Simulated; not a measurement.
# Pt2F8, PBE: a self-consistent calculation at fixed positions

Program: an electronic-structure code (development build), plane waves with its own PAW datasets. The cell is strained, with displaced atoms. It was generated, and needn't be a real material.

## Input

Lengths are in Å, energies in eV and positions fractional. Keys for the starting density, mixing and convergence are left out.

```yaml
crystal:
  lattice:
    - [-0.013994, 4.772154, 2.767464]
    - [0.047319, -4.76731, 2.75959]
    - [4.745258, -0.034089, -2.735552]
  atoms:
    - { symbol: Pt, position: [0.989748, 0.980212, 0.006435] }
    - { symbol: Pt, position: [0.741445, 0.256103, 0.493013] }
    - { symbol: F, position: [0.274223, 0.010575, 0.315215] }
    - { symbol: F, position: [0.6576, 0.959932, 0.67903] }
    - { symbol: F, position: [0.724179, 0.95574, 0.192471] }
    - { symbol: F, position: [0.757497, 0.535728, 0.839914] }
    - { symbol: F, position: [0.784515, 0.511365, 0.332518] }
    - { symbol: F, position: [0.163737, 0.438744, 0.677972] }
    - { symbol: F, position: [0.208453, 0.434435, 0.175766] }
    - { symbol: F, position: [0.230671, 0.010512, 0.821609] }
kpoints:
  mp_grid: { grid: [4, 4, 4], shift: [0.5, 0.0, 0.5] }
magnetization:
  spin_polarized: false
scf:
  occupations: { method: fermi_dirac }
  lower_state_search: "off"
hamiltonian:
  pseudopotentials: { kind: paw }
  xc: pbe
basis:
  ecutwfc: 420
```

## Result

- Free energy: -31502.2093 eV per cell, -3150.2209 eV per atom (its zero depends on the PAW datasets)
- Energy extrapolated to zero smearing: -31502.2050 eV per cell
- Valence electrons: 92
- k-points at the start of the run: 32
- Spin: not polarised

Electrons near each atom are the smooth valence density's integral over a sphere (radii in Å: Pt 1.40, F 0.96). The spheres may overlap, only waves up to 11 Å⁻¹ are summed, and the values aren't ionic charges.

| Atom | Electrons |
|---|---|
| Pt 1 | 17.60 |
| Pt 2 | 17.63 |
| F 3 | 6.76 |
| F 4 | 6.65 |
| F 5 | 6.73 |
| F 6 | 6.71 |
| F 7 | 6.78 |
| F 8 | 6.70 |
| F 9 | 6.64 |
| F 10 | 6.72 |

Long-wave Fourier components of the smooth valence density, as the integral over the cell of the density times exp(-iG·r), in electrons:

| h k l | d, Å | Re | Im |
|---|---|---|---|
| 1 -1 0 | 4.769 | -0.49 | -2.28 |
| 0 0 1 | 4.761 | 0.08 | -1.59 |
| 0 1 0 | 4.300 | 13.3 | -12.4 |
| 1 0 0 | 4.283 | 14.5 | 14.0 |
| 1 0 -1 | 4.270 | 13.5 | -12.4 |
| 0 1 -1 | 4.242 | 14.5 | 15.6 |
| 1 -1 -1 | 3.392 | 26.6 | 0.58 |
| 1 -1 1 | 3.348 | 26.3 | -1.13 |
| 1 1 -1 | 2.763 | -0.44 | 3.50 |
| 0 1 1 | 2.665 | 8.40 | 10.5 |
| 1 -2 0 | 2.658 | 7.78 | -10.8 |
| 2 -1 -1 | 2.653 | 7.44 | 9.18 |
| 1 0 1 | 2.650 | 11.2 | -9.46 |
| 2 -1 0 | 2.646 | 11.5 | -11.2 |

This state isn't known to be the ground state.
